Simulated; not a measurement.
# AuAgCs2Cl6, PBE: a self-consistent calculation at fixed positions

Program: an electronic-structure code (development build), plane waves with its own PAW datasets. The cell matches entry 1010202 of the Crystallography Open Database, at 1.043 times its volume per atom.

## Input

Lengths are in Å, energies in eV and positions fractional. Keys for the starting density, mixing and convergence are left out.

```yaml
crystal:
  lattice:
    - [0.0, 7.483441, 0.0]
    - [7.483441, 0.0, 0.0]
    - [3.741721, 3.741721, -5.58216]
  atoms:
    - { symbol: Au, position: [0.0, 0.0, 0.0] }
    - { symbol: Ag, position: [0.5, 0.5, 0.0] }
    - { symbol: Cs, position: [0.75, 0.25, 0.5] }
    - { symbol: Cs, position: [0.25, 0.75, 0.5] }
    - { symbol: Cl, position: [0.285, 0.285, 0.43] }
    - { symbol: Cl, position: [0.715, 0.715, 0.57] }
    - { symbol: Cl, position: [0.22, 0.22, 0.0] }
    - { symbol: Cl, position: [0.22, 0.78, 0.0] }
    - { symbol: Cl, position: [0.78, 0.78, 0.0] }
    - { symbol: Cl, position: [0.78, 0.22, 0.0] }
kpoints:
  mp_grid: { grid: [3, 3, 3], shift: [0.0, 0.0, 0.5] }
magnetization:
  spin_polarized: false
scf:
  occupations: { method: fermi_dirac }
  lower_state_search: "off"
hamiltonian:
  pseudopotentials: { kind: paw }
  xc: pbe
basis:
  ecutwfc: 420
```

## Result

- Free energy: -38569.4487 eV per cell, -3856.9449 eV per atom (its zero depends on the PAW datasets)
- Energy extrapolated to zero smearing: -38569.4462 eV per cell
- Valence electrons: 98
- k-points at the start of the run: 6
- Spin: not polarised

Electrons near each atom are the smooth valence density's integral over a sphere (radii in Å: Au 1.40, Ag 1.40, Cs 1.40, Cl 1.28). The spheres may overlap, only waves up to 11 Å⁻¹ are summed, and the values aren't ionic charges.

| Atom | Electrons |
|---|---|
| Au 1 | 17.94 |
| Ag 2 | 17.96 |
| Cs 3 | 6.68 |
| Cs 4 | 6.68 |
| Cl 5 | 6.21 |
| Cl 6 | 6.21 |
| Cl 7 | 6.22 |
| Cl 8 | 6.22 |
| Cl 9 | 6.22 |
| Cl 10 | 6.22 |

Long-wave Fourier components of the smooth valence density, as its integral over the cell times exp(-iG·r), in electrons:

| h k l | d, Å | Re | Im |
|---|---|---|---|
| 0 1 0 | 6.216 | 1.50 | 0.00 |
| 0 1 1 | 6.216 | 1.50 | 0.00 |
| 1 0 0 | 6.216 | 1.50 | 0.00 |
| 1 0 1 | 6.216 | 1.50 | 0.00 |
| 0 0 1 | 5.582 | 32.7 | 0.00 |
| 1 1 1 | 5.292 | 32.4 | 0.00 |
| 1 -1 0 | 5.292 | 32.4 | 0.00 |
| 1 -1 -1 | 3.840 | 29.3 | 0.00 |
| 1 1 0 | 3.840 | 29.3 | 0.00 |
| 1 1 2 | 3.840 | 29.3 | 0.00 |
| 1 -1 1 | 3.840 | 29.3 | 0.00 |
| 0 2 1 | 3.742 | 28.9 | 0.00 |
| 2 0 1 | 3.742 | 28.9 | 0.00 |
| 0 1 2 | 3.332 | 7.08 | 0.00 |

This state isn't known to be the ground state.
